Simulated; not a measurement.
# LaTe2Ga2, r2SCAN: a self-consistent calculation at fixed positions

Program: an electronic-structure code (development build), plane waves with its own PAW datasets. The cell is a known structure type with other elements put in, then strained and with its atoms displaced. It was generated, and needn't be a real material.

## Input

Lengths are in Å, energies in eV and positions fractional. Keys for the starting density, mixing and convergence are left out.

```yaml
crystal:
  lattice:
    - [0.00879, 4.794056, 0.002387]
    - [4.798546, 0.00879, 0.001465]
    - [2.401859, 2.398476, -5.927999]
  atoms:
    - { symbol: La, position: [0.013546, 0.041582, 0.973414] }
    - { symbol: Te, position: [0.750974, 0.270889, 0.481932] }
    - { symbol: Te, position: [0.291354, 0.764713, 0.480338] }
    - { symbol: Ga, position: [0.333847, 0.320266, 0.24318] }
    - { symbol: Ga, position: [0.626686, 0.600402, 0.783966] }
kpoints:
  mp_grid: { grid: [4, 4, 3], shift: [0.5, 0.5, 0.5] }
magnetization:
  spin_polarized: false
scf:
  occupations: { method: fermi_dirac, width: 0.0428 }
  lower_state_search: "off"
hamiltonian:
  pseudopotentials: { kind: paw }
  xc: r2scan
basis:
  ecutwfc: 500
```

## Result

- Free energy: -27835.4124 eV per cell, -5567.0825 eV per atom (its zero depends on the PAW datasets)
- Energy extrapolated to zero smearing: -27835.4022 eV per cell
- Valence electrons: 69
- k-points at the start of the run: 24
- Spin: not polarised

Electrons near each atom are the smooth valence density's integral over a sphere (radii in Å: La 1.40, Te 1.40, Ga 1.40). The spheres may overlap, only waves up to 11 Å⁻¹ are summed, and the values aren't ionic charges.

| Atom | Electrons |
|---|---|
| La 1 | 8.07 |
| Te 2 | 14.14 |
| Te 3 | 14.17 |
| Ga 4 | 12.06 |
| Ga 5 | 11.87 |

Long-wave Fourier components of the smooth valence density, as its integral over the cell times exp(-iG·r), in electrons:

| h k l | d, Å | Re | Im |
|---|---|---|---|
| 0 0 1 | 5.930 | -16.3 | -2.14 |
| 0 1 0 | 4.449 | -7.60 | -5.01 |
| 0 1 1 | 4.447 | -11.0 | -3.62 |
| 1 0 0 | 4.446 | -9.62 | -1.73 |
| 1 0 1 | 4.443 | -9.32 | -0.23 |
| 1 1 1 | 3.398 | 1.53 | 6.90 |
| 1 -1 0 | 3.385 | 3.30 | -1.15 |
| 0 1 -1 | 3.052 | 15.7 | 2.31 |
| 1 0 -1 | 3.051 | 19.1 | 1.04 |
| 0 1 2 | 3.050 | 11.1 | 0.77 |
| 1 0 2 | 3.049 | 8.63 | 0.41 |
| 0 0 2 | 2.965 | 4.59 | 8.66 |
| 1 1 0 | 2.950 | 17.6 | -7.24 |
| 1 1 2 | 2.947 | 30.5 | 1.50 |

This state isn't known to be the ground state.
